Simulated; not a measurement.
# LuSb2O4Br, a composed functional: a self-consistent calculation at fixed positions

Program: an electronic-structure code (development build), plane waves with its own PAW datasets. The cell is a known structure type with other elements put in, then strained and with its atoms displaced. It was generated, and needn't be a real material.

## Input

Lengths are in Å, energies in eV and positions fractional. Keys for the starting density, mixing and convergence are left out.

```yaml
crystal:
  lattice:
    - [3.839599, 0.051991, -0.051131]
    - [0.051991, 3.841273, -0.011685]
    - [-0.121411, -0.027745, 8.902798]
  atoms:
    - { symbol: Lu, position: [0.026618, 0.982531, 0.003259] }
    - { symbol: Sb, position: [0.52527, 0.514411, 0.734891] }
    - { symbol: Sb, position: [0.479606, 0.542752, 0.245972] }
    - { symbol: O, position: [0.409448, 0.985806, 0.855597] }
    - { symbol: O, position: [0.999354, 0.545265, 0.850904] }
    - { symbol: O, position: [0.507178, 0.037832, 0.141634] }
    - { symbol: O, position: [0.001928, 0.502971, 0.143919] }
    - { symbol: Br, position: [0.01731, 0.916185, 0.511034] }
kpoints:
  mp_grid: { grid: [5, 5, 2], shift: [0.0, 0.5, 0.0] }
magnetization:
  spin_polarized: false
scf:
  occupations: { method: fermi_dirac }
  lower_state_search: "off"
hamiltonian:
  pseudopotentials: { kind: paw }
  xc: { exchange: { slater: 0.52, rpbe: 0.48 }, correlation: pbesol }
basis:
  ecutwfc: 420
```

## Result

- Free energy: -32333.2843 eV per cell, -4041.6605 eV per atom (its zero depends on the PAW datasets)
- Energy extrapolated to zero smearing: -32333.2839 eV per cell
- Valence electrons: 86
- k-points at the start of the run: 26
- Spin: not polarised

Electrons near each atom are the smooth valence density's integral over a sphere (radii in Å: Lu 1.40, Sb 1.40, O 0.95, Br 1.40). The spheres may overlap, only waves up to 11 Å⁻¹ are summed, and the values aren't ionic charges.

| Atom | Electrons |
|---|---|
| Lu 1 | 23.33 |
| Sb 2 | 12.99 |
| Sb 3 | 13.14 |
| O 4 | 5.71 |
| O 5 | 5.70 |
| O 6 | 5.73 |
| O 7 | 5.74 |
| Br 8 | 6.02 |

Long-wave Fourier components of the smooth valence density, as its integral over the cell times exp(-iG·r), in electrons:

| h k l | d, Å | Re | Im |
|---|---|---|---|
| 0 0 1 | 8.900 | 30.6 | 0.12 |
| 0 0 2 | 4.450 | -2.23 | -4.26 |
| 0 1 0 | 3.840 | 2.61 | 8.64 |
| 1 0 0 | 3.837 | 3.57 | -5.92 |
| 1 0 -1 | 3.559 | 16.6 | -5.05 |
| 0 1 -1 | 3.533 | 17.1 | 0.81 |
| 0 1 1 | 3.519 | 15.8 | 0.37 |
| 1 0 1 | 3.490 | 15.3 | -3.79 |
| 0 0 3 | 2.967 | -0.06 | -0.73 |
| 1 0 -2 | 2.946 | 33.5 | -4.40 |
| 0 1 -2 | 2.915 | 38.2 | -1.38 |
| 0 1 2 | 2.899 | 34.0 | 1.22 |
| 1 0 2 | 2.868 | 37.6 | -1.21 |
| 1 1 0 | 2.752 | 18.7 | -3.24 |

This state isn't known to be the ground state.
